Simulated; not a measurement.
# Ge8Li8, PBE: a self-consistent calculation at fixed positions

Program: an electronic-structure code (development build), plane waves with its own PAW datasets. The cell is strained, with displaced atoms. It was generated, and needn't be a real material.

## Input

Lengths are in Å, energies in eV and positions fractional. Keys for the starting density, mixing and convergence are left out.

```yaml
crystal:
  lattice:
    - [0.00253, -0.001969, 5.690494]
    - [4.801081, -4.802851, 2.849045]
    - [4.798753, 4.803053, -2.844774]
  atoms:
    - { symbol: Ge, position: [0.625564, 0.11859, 0.08128] }
    - { symbol: Ge, position: [0.195543, 0.414493, 0.16363] }
    - { symbol: Ge, position: [0.123067, 0.358166, 0.487357] }
    - { symbol: Ge, position: [0.059184, 0.022805, 0.32535] }
    - { symbol: Ge, position: [0.503391, 0.816623, 0.981347] }
    - { symbol: Ge, position: [0.77568, 0.548035, 0.836898] }
    - { symbol: Ge, position: [0.865573, 0.663963, 0.568729] }
    - { symbol: Ge, position: [0.021839, 0.936508, 0.656377] }
    - { symbol: Li, position: [0.93928, 0.247982, 0.970688] }
    - { symbol: Li, position: [0.666404, 0.511788, 0.221772] }
    - { symbol: Li, position: [0.650547, 0.330228, 0.554914] }
    - { symbol: Li, position: [0.560076, 0.957409, 0.330848] }
    - { symbol: Li, position: [0.033064, 0.796185, 0.009995] }
    - { symbol: Li, position: [0.393418, 0.441861, 0.825565] }
    - { symbol: Li, position: [0.319227, 0.70752, 0.501674] }
    - { symbol: Li, position: [0.466583, 0.017701, 0.702871] }
kpoints:
  mp_grid: { grid: [4, 3, 3], shift: [0.5, 0.0, 0.0] }
magnetization:
  spin_polarized: false
scf:
  occupations: { method: fermi_dirac }
  lower_state_search: "off"
hamiltonian:
  pseudopotentials: { kind: paw }
  xc: pbe
basis:
  ecutwfc: 420
```

## Result

- Free energy: -35999.5127 eV per cell, -2249.9695 eV per atom (its zero depends on the PAW datasets)
- Energy extrapolated to zero smearing: -35999.4613 eV per cell
- Valence electrons: 136
- k-points at the start of the run: 18
- Spin: not polarised

Electrons near each atom are the smooth valence density's integral over a sphere (radii in Å: Ge 1.40, Li 1.40). The spheres may overlap, only waves up to 11 Å⁻¹ are summed, and the values aren't ionic charges.

| Atom | Electrons |
|---|---|
| Ge 1 | 13.07 |
| Ge 2 | 12.89 |
| Ge 3 | 13.06 |
| Ge 4 | 12.99 |
| Ge 5 | 13.02 |
| Ge 6 | 13.18 |
| Ge 7 | 13.16 |
| Ge 8 | 12.98 |
| Li 9 | 3.11 |
| Li 10 | 2.79 |
| Li 11 | 2.71 |
| Li 12 | 2.88 |
| Li 13 | 2.74 |
| Li 14 | 2.81 |
| Li 15 | 2.90 |
| Li 16 | 2.77 |

Long-wave Fourier components of the smooth valence density, as its integral over the cell times exp(-iG·r), in electrons:

| h k l | d, Å | Re | Im |
|---|---|---|---|
| 0 0 1 | 6.790 | -0.44 | 0.01 |
| 0 1 0 | 6.789 | 0.11 | 4.22 |
| 1 1 -1 | 4.897 | -12.4 | -1.17 |
| 1 1 0 | 4.897 | -17.4 | -4.25 |
| 1 0 0 | 4.894 | 19.5 | 4.98 |
| 1 0 -1 | 4.893 | -17.2 | 8.67 |
| 0 1 -1 | 4.802 | 22.7 | 7.37 |
| 0 1 1 | 4.800 | -18.7 | -8.18 |
| 1 2 -1 | 3.430 | 8.52 | 6.38 |
| 1 2 0 | 3.429 | 47.5 | 5.39 |
| 1 1 -2 | 3.428 | -50.5 | -5.17 |
| 1 1 1 | 3.428 | 8.16 | -0.81 |
| 1 0 1 | 3.428 | -48.1 | 12.0 |
| 1 0 -2 | 3.427 | -6.24 | 7.02 |

This state isn't known to be the ground state.
